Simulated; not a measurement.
# Si2Tm2Cu2, PBE: a self-consistent calculation at fixed positions

Program: an electronic-structure code (development build), plane waves with its own PAW datasets. The cell is disordered. It was generated, and needn't be a real material.

## Input

Lengths are in Å, energies in eV and positions fractional. Keys for the starting density, mixing and convergence are left out.

```yaml
crystal:
  lattice:
    - [6.731913, 0.993647, -0.468852]
    - [0.510887, 4.692586, 0.840416]
    - [-0.188871, 0.626166, 3.988578]
  atoms:
    - { symbol: Si, position: [0.434936, 0.087579, 0.84013] }
    - { symbol: Si, position: [0.000216, 0.082246, 0.656497] }
    - { symbol: Tm, position: [0.060826, 0.460351, 0.019357] }
    - { symbol: Tm, position: [0.322609, 0.754144, 0.4488] }
    - { symbol: Cu, position: [0.74848, 0.593799, 0.417133] }
    - { symbol: Cu, position: [0.606378, 0.168853, 0.335962] }
kpoints:
  mp_grid: { grid: [3, 4, 5], shift: [0.5, 0.0, 0.0] }
magnetization:
  spin_polarized: false
scf:
  occupations: { method: fermi_dirac }
  lower_state_search: "off"
hamiltonian:
  pseudopotentials: { kind: paw }
  xc: pbe
basis:
  ecutwfc: 420
```

## Result

- Free energy: -40344.5175 eV per cell, -6724.0863 eV per atom (its zero depends on the PAW datasets)
- Energy extrapolated to zero smearing: -40344.1788 eV per cell
- Valence electrons: 92
- k-points at the start of the run: 31
- Spin: not polarised

Electrons near each atom are the smooth valence density's integral over a sphere (radii in Å: Si 1.40, Tm 1.40, Cu 1.40). The spheres may overlap, only waves up to 11 Å⁻¹ are summed, and the values aren't ionic charges.

| Atom | Electrons |
|---|---|
| Si 1 | 3.33 |
| Si 2 | 3.34 |
| Tm 3 | 21.02 |
| Tm 4 | 21.06 |
| Cu 5 | 18.43 |
| Cu 6 | 18.53 |

Long-wave Fourier components of the smooth valence density, as its integral over the cell times exp(-iG·r), in electrons:

| h k l | d, Å | Re | Im |
|---|---|---|---|
| 1 0 0 | 6.519 | -3.76 | 1.20 |
| 0 1 0 | 4.360 | -19.4 | 6.56 |
| 1 1 0 | 4.212 | -8.58 | -4.48 |
| 0 0 1 | 3.767 | -21.2 | -26.2 |
| 1 0 -1 | 3.552 | 16.8 | -21.6 |
| 0 1 1 | 3.532 | -10.7 | -16.9 |
| 2 0 0 | 3.260 | -7.34 | -12.3 |
| 1 -1 0 | 3.229 | -33.1 | -2.10 |
| 1 1 1 | 3.183 | -20.4 | 12.4 |
| 2 1 0 | 3.054 | -23.1 | -19.7 |
| 1 -1 -1 | 3.033 | 7.17 | 1.85 |
| 1 0 1 | 3.032 | 36.3 | 0.47 |
| 2 0 -1 | 2.720 | 39.1 | -20.6 |
| 1 1 -1 | 2.540 | -25.1 | 11.7 |

This state isn't known to be the ground state.
